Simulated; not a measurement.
# NiI4, PBE: a self-consistent calculation at fixed positions

Program: an electronic-structure code (development build), plane waves with its own PAW datasets. The cell is a crystal's, with a point defect. It was generated, and needn't be a real material.

## Input

Lengths are in Å, energies in eV and positions fractional. Keys for the starting density, mixing and convergence are left out.

```yaml
crystal:
  lattice:
    - [5.753107, 3.325035, -0.002494]
    - [-1.913211, 3.317256, -0.000158]
    - [-1.917419, 1.103017, 6.437738]
  atoms:
    - { symbol: Ni, position: [0.996942, 0.986778, 0.006584] }
    - { symbol: I, position: [0.105101, 0.614016, 0.758568] }
    - { symbol: I, position: [0.62158, 0.120736, 0.757915] }
    - { symbol: I, position: [0.375001, 0.862865, 0.267514] }
    - { symbol: I, position: [0.87463, 0.356196, 0.251964] }
kpoints:
  mp_grid: { grid: [3, 5, 3], shift: [0.0, 0.0, 0.0] }
magnetization:
  spin_polarized: false
scf:
  occupations: { method: fermi_dirac }
  lower_state_search: "off"
hamiltonian:
  pseudopotentials: { kind: paw }
  xc: pbe
basis:
  ecutwfc: 420
```

## Result

- Free energy: -35891.1450 eV per cell, -7178.2290 eV per atom (its zero depends on the PAW datasets)
- Energy extrapolated to zero smearing: -35891.0491 eV per cell
- Valence electrons: 86
- k-points at the start of the run: 23
- Spin: not polarised

Electrons near each atom are the smooth valence density's integral over a sphere (radii in Å: Ni 1.38, I 1.40). The spheres may overlap, only waves up to 11 Å⁻¹ are summed, and the values aren't ionic charges.

| Atom | Electrons |
|---|---|
| Ni 1 | 17.35 |
| I 2 | 15.01 |
| I 3 | 14.96 |
| I 4 | 14.96 |
| I 5 | 15.00 |

Long-wave Fourier components of the smooth valence density, as its integral over the cell times exp(-iG·r), in electrons:

| h k l | d, Å | Re | Im |
|---|---|---|---|
| 1 0 0 | 6.548 | 17.6 | 1.51 |
| 0 0 1 | 6.437 | 16.5 | -0.65 |
| 1 0 -1 | 5.039 | 18.1 | 1.05 |
| 1 0 1 | 4.244 | 15.2 | 1.38 |
| 0 1 0 | 3.671 | 14.6 | 0.54 |
| 0 1 1 | 3.670 | 13.8 | -0.91 |
| 2 0 0 | 3.274 | 17.1 | 0.90 |
| 1 1 0 | 3.272 | 13.5 | 1.33 |
| 1 -1 -1 | 3.269 | 11.7 | -0.33 |
| 0 0 2 | 3.219 | -28.3 | 3.65 |
| 2 0 -1 | 3.142 | -27.4 | -4.31 |
| 1 1 1 | 3.139 | -27.9 | -1.37 |
| 1 -1 0 | 3.136 | -27.9 | 0.60 |
| 1 0 -2 | 3.106 | 11.3 | 1.65 |

This state isn't known to be the ground state.
